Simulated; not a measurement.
# Hf2Zn4, revPBE: a self-consistent calculation at fixed positions

Program: an electronic-structure code (development build), plane waves with its own PAW datasets. The cell is a slab in vacuum. It was generated, and needn't be a real material.

## Input

Lengths are in Å, energies in eV and positions fractional. Keys for the starting density, mixing and convergence are left out.

```yaml
crystal:
  lattice:
    - [5.099783, 0.0, 0.0]
    - [2.486172, 4.560133, 0.0]
    - [0.0, 0.0, 19.6683994]
  atoms:
    - { symbol: Hf, position: [0.064505, 0.081302, 0.43216531] }
    - { symbol: Hf, position: [0.444297, 0.341862, 0.48381917] }
    - { symbol: Zn, position: [0.906888, 0.936662, 0.56783469] }
    - { symbol: Zn, position: [0.689567, 0.744519, 0.45853684] }
    - { symbol: Zn, position: [0.898708, 0.406702, 0.55783883] }
    - { symbol: Zn, position: [0.455195, 0.921837, 0.54576071] }
kpoints:
  mp_grid: { grid: [4, 4, 1], shift: [0.0, 0.0, 0.0] }
magnetization:
  spin_polarized: false
scf:
  occupations: { method: fermi_dirac, width: 0.0114 }
  lower_state_search: "off"
hamiltonian:
  pseudopotentials: { kind: paw }
  xc: revpbe
efield:
  axis: 3
  dipole_correction: true
  amplitude: -0.101
basis:
  ecutwfc: 420
```

## Result

- Free energy: -44747.0289 eV per cell, -7457.8381 eV per atom (its zero depends on the PAW datasets)
- Energy extrapolated to zero smearing: -44747.0257 eV per cell
- Valence electrons: 100
- k-points at the start of the run: 10
- Spin: not polarised

Electrons near each atom are the smooth valence density's integral over a sphere (radii in Å: Hf 1.40, Zn 1.40). The spheres may overlap, only waves up to 11 Å⁻¹ are summed, and the values aren't ionic charges.

| Atom | Electrons |
|---|---|
| Hf 1 | 23.84 |
| Hf 2 | 23.97 |
| Zn 3 | 11.29 |
| Zn 4 | 11.69 |
| Zn 5 | 11.37 |
| Zn 6 | 11.85 |

Long-wave Fourier components of the smooth valence density, as its integral over the cell times exp(-iG·r), in electrons:

| h k l | d, Å | Re | Im |
|---|---|---|---|
| 0 0 1 | 19.668 | -93.8 | -3.74 |
| 0 0 2 | 9.834 | 76.5 | 6.80 |
| 0 0 3 | 6.556 | -52.5 | -8.74 |
| 0 0 4 | 4.917 | 26.7 | 9.50 |
| 0 1 0 | 4.560 | 16.3 | -15.2 |
| 1 0 0 | 4.478 | 2.28 | 2.52 |
| 0 1 1 | 4.442 | -18.4 | 11.6 |
| 0 1 -1 | 4.442 | -9.60 | 17.5 |
| 1 1 0 | 4.425 | 3.25 | -8.08 |
| 1 0 1 | 4.366 | -5.27 | -3.56 |
| 1 0 -1 | 4.366 | 5.25 | -0.83 |
| 1 1 1 | 4.317 | -6.33 | 2.18 |
| 1 1 -1 | 4.317 | 1.46 | 10.7 |
| 0 1 2 | 4.137 | 15.6 | -7.87 |

This state isn't known to be the ground state.
